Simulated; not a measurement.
# SrSi6, PBE: a self-consistent calculation at fixed positions

Program: an electronic-structure code (development build), plane waves with its own PAW datasets. The cell is a known structure type with other elements put in, at an estimated volume. It was generated, and needn't be a real material.

## Input

Lengths are in Å, energies in eV and positions fractional. Keys for the starting density, mixing and convergence are left out.

```yaml
crystal:
  lattice:
    - [5.18857, 0.0, 0.0]
    - [0.0, 5.18857, 0.0]
    - [0.0, 0.0, 5.18857]
  atoms:
    - { symbol: Sr, position: [0.0, 0.0, 0.0] }
    - { symbol: Si, position: [0.207, 0.5, 0.5] }
    - { symbol: Si, position: [0.5, 0.207, 0.5] }
    - { symbol: Si, position: [0.793, 0.5, 0.5] }
    - { symbol: Si, position: [0.5, 0.793, 0.5] }
    - { symbol: Si, position: [0.5, 0.5, 0.207] }
    - { symbol: Si, position: [0.5, 0.5, 0.793] }
kpoints:
  mp_grid: { grid: [4, 4, 4], shift: [0.0, 0.0, 0.0] }
magnetization:
  spin_polarized: false
scf:
  occupations: { method: cold, width: 0.0308 }
  lower_state_search: "off"
hamiltonian:
  pseudopotentials: { kind: paw }
  xc: pbe
basis:
  ecutwfc: 420
```

## Result

- Free energy: -7350.0135 eV per cell, -1050.0019 eV per atom (its zero depends on the PAW datasets)
- Energy extrapolated to zero smearing: -7350.0128 eV per cell
- Valence electrons: 34
- k-points at the start of the run: 10
- Spin: not polarised

Electrons near each atom are the smooth valence density's integral over a sphere (radii in Å: Sr 1.40, Si 1.40). The spheres may overlap, only waves up to 11 Å⁻¹ are summed, and the values aren't ionic charges.

| Atom | Electrons |
|---|---|
| Sr 1 | 7.93 |
| Si 2 | 4.47 |
| Si 3 | 4.47 |
| Si 4 | 4.47 |
| Si 5 | 4.47 |
| Si 6 | 4.47 |
| Si 7 | 4.47 |

Long-wave Fourier components of the smooth valence density, as its integral over the cell times exp(-iG·r), in electrons:

| h k l | d, Å | Re | Im |
|---|---|---|---|
| 0 0 1 | 5.189 | -2.04 | 0.00 |
| 0 1 0 | 5.189 | -2.04 | 0.00 |
| 1 0 0 | 5.189 | -2.04 | 0.00 |
| 0 1 1 | 3.669 | 7.27 | 0.00 |
| 0 1 -1 | 3.669 | 7.27 | 0.00 |
| 1 0 1 | 3.669 | 7.27 | 0.00 |
| 1 0 -1 | 3.669 | 7.27 | 0.00 |
| 1 1 0 | 3.669 | 7.27 | 0.00 |
| 1 -1 0 | 3.669 | 7.27 | 0.00 |
| 1 1 1 | 2.996 | 6.09 | 0.00 |
| 1 1 -1 | 2.996 | 6.09 | 0.00 |
| 1 -1 1 | 2.996 | 6.09 | 0.00 |
| 1 -1 -1 | 2.996 | 6.09 | 0.00 |
| 0 0 2 | 2.594 | 5.52 | 0.00 |

This state isn't known to be the ground state.
